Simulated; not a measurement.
# Sb2CeAg2, r2SCAN +U with spin-orbit coupling: a self-consistent calculation at fixed positions

Program: an electronic-structure code (development build), plane waves with its own PAW datasets. The cell is a known structure type with other elements put in, at an estimated volume. It was generated, and needn't be a real material.

## Input

Lengths are in Å, energies in eV and positions fractional. Keys for the starting density, mixing and convergence are left out.

```yaml
crystal:
  lattice:
    - [0.0, 4.572093, 0.0]
    - [4.572093, 0.0, 0.0]
    - [2.286046, 2.286046, -5.861798]
  atoms:
    - { symbol: Sb, position: [0.378, 0.378, 0.244] }
    - { symbol: Sb, position: [0.622, 0.622, 0.756] }
    - { symbol: Ce, position: [0.0, 0.0, 0.0] }
    - { symbol: Ag, position: [0.75, 0.25, 0.5] }
    - { symbol: Ag, position: [0.25, 0.75, 0.5] }
kpoints:
  mp_grid: { grid: [4, 4, 3], shift: [0.0, 0.0, 0.0] }
magnetization:
  noncollinear: true
  spin_orbit: true
scf:
  occupations: { method: fermi_dirac }
hamiltonian:
  pseudopotentials: { kind: paw_fr }
  xc: r2scan
  hubbard:
    projectors: all-electron-ortho-atomic
    sites: [{ species: Ce, l: f, u: 8.17, j: 0.49 }]
basis:
  ecutwfc: 500
```

## Result

- Free energy: -34743.4743 eV per cell, -6948.6949 eV per atom (its zero depends on the PAW datasets)
- Energy extrapolated to zero smearing: -34743.4103 eV per cell
- Valence electrons: 80
- k-points at the start of the run: 26 (the crystal's symmetry wasn't imposed)
- Spin: spinor wavefunctions, with every site's spin moment under 0.01 μB

Electrons near each atom are the smooth valence density's integral over a sphere (radii in Å: Sb 1.40, Ce 1.40, Ag 1.40). The spheres may overlap, only waves up to 11 Å⁻¹ are summed, and the values aren't ionic charges.

| Atom | Electrons |
|---|---|
| Sb 1 | 13.28 |
| Sb 2 | 13.28 |
| Ce 3 | 9.27 |
| Ag 4 | 18.20 |
| Ag 5 | 18.20 |

Eigenvalues of the Hubbard occupation matrices (spin and orbital together):

- Ce 3 4f: 0.00 0.00 0.00 0.00 0.00 0.00 0.00 0.00 0.00 0.00 0.00 0.00 0.66 0.66

Long-wave Fourier components of the smooth valence density, as its integral over the cell times exp(-iG·r), in electrons:

| h k l | d, Å | Re | Im |
|---|---|---|---|
| 0 0 1 | 5.862 | -23.9 | 0.00 |
| 0 1 0 | 4.260 | -9.11 | 0.00 |
| 1 0 0 | 4.260 | -9.11 | 0.00 |
| 0 1 1 | 4.260 | -9.12 | 0.00 |
| 1 0 1 | 4.260 | -9.12 | 0.00 |
| 1 -1 0 | 3.233 | -2.64 | 0.00 |
| 1 1 1 | 3.233 | -2.63 | 0.00 |
| 0 1 -1 | 2.971 | 16.3 | 0.00 |
| 1 0 -1 | 2.971 | 16.3 | 0.00 |
| 0 1 2 | 2.971 | 16.3 | 0.00 |
| 1 0 2 | 2.971 | 16.3 | 0.00 |
| 0 0 2 | 2.931 | 11.8 | 0.00 |
| 1 1 0 | 2.831 | 29.0 | 0.00 |
| 1 -1 1 | 2.831 | 29.0 | 0.00 |

A later search on this cell and these settings reached a state 448 meV per atom lower, so the state above isn't the ground state. An open f shell has many self-consistent states, and a run often ends in a higher one.
